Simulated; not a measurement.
# Al2HgS4, a composed functional: a self-consistent calculation at fixed positions

Program: an electronic-structure code (development build), plane waves with its own PAW datasets. The cell is a known structure type with other elements put in, at an estimated volume. It was generated, and needn't be a real material.

## Input

Lengths are in Å, energies in eV and positions fractional. Keys for the starting density, mixing and convergence are left out.

```yaml
crystal:
  lattice:
    - [0.0, 5.528783, 0.0]
    - [5.528783, 0.0, 0.0]
    - [2.764391, 2.764391, -5.201395]
  atoms:
    - { symbol: Al, position: [0.75, 0.25, 0.5] }
    - { symbol: Hg, position: [0.0, 0.0, 0.0] }
    - { symbol: S, position: [0.403, 0.413, 0.724] }
    - { symbol: S, position: [0.587, 0.127, 0.276] }
    - { symbol: S, position: [0.873, 0.863, 0.724] }
    - { symbol: S, position: [0.137, 0.597, 0.276] }
    - { symbol: Al, position: [0.5, 0.5, 0.0] }
kpoints:
  mp_grid: { grid: [4, 4, 4], shift: [0.0, 0.0, 0.5] }
magnetization:
  spin_polarized: false
scf:
  occupations: { method: cold, width: 0.0977 }
  lower_state_search: "off"
hamiltonian:
  pseudopotentials: { kind: paw }
  xc: { exchange: r2scan, correlation: pbe }
basis:
  ecutwfc: 500
```

## Result

- Free energy: -18537.6413 eV per cell, -2648.2345 eV per atom (its zero depends on the PAW datasets)
- Energy extrapolated to zero smearing: -18537.6413 eV per cell
- Valence electrons: 50
- k-points at the start of the run: 12
- Spin: not polarised

Electrons near each atom are the smooth valence density's integral over a sphere (radii in Å: Al 1.40, Hg 1.40, S 1.32). The spheres may overlap, only waves up to 11 Å⁻¹ are summed, and the values aren't ionic charges.

| Atom | Electrons |
|---|---|
| Al 1 | 2.26 |
| Hg 2 | 18.57 |
| S 3 | 5.44 |
| S 4 | 5.44 |
| S 5 | 5.44 |
| S 6 | 5.44 |
| Al 7 | 2.31 |

Long-wave Fourier components of the smooth valence density, as its integral over the cell times exp(-iG·r), in electrons:

| h k l | d, Å | Re | Im |
|---|---|---|---|
| 0 0 1 | 5.201 | 13.7 | 0.00 |
| 0 1 0 | 4.882 | 13.5 | -0.99 |
| 0 1 1 | 4.882 | 13.5 | 0.99 |
| 1 0 0 | 4.882 | 13.5 | 0.99 |
| 1 0 1 | 4.882 | 13.5 | -0.99 |
| 1 -1 0 | 3.909 | 15.0 | 0.00 |
| 1 1 1 | 3.909 | 15.0 | 0.00 |
| 1 1 0 | 3.125 | 13.9 | 11.1 |
| 1 1 2 | 3.125 | 13.9 | -11.1 |
| 1 -1 1 | 3.125 | 13.9 | 11.1 |
| 1 -1 -1 | 3.125 | 13.9 | -11.1 |
| 0 1 -1 | 2.938 | 13.0 | 0.40 |
| 1 0 -1 | 2.938 | 13.0 | -0.40 |
| 0 1 2 | 2.938 | 13.0 | -0.40 |

This state isn't known to be the ground state.
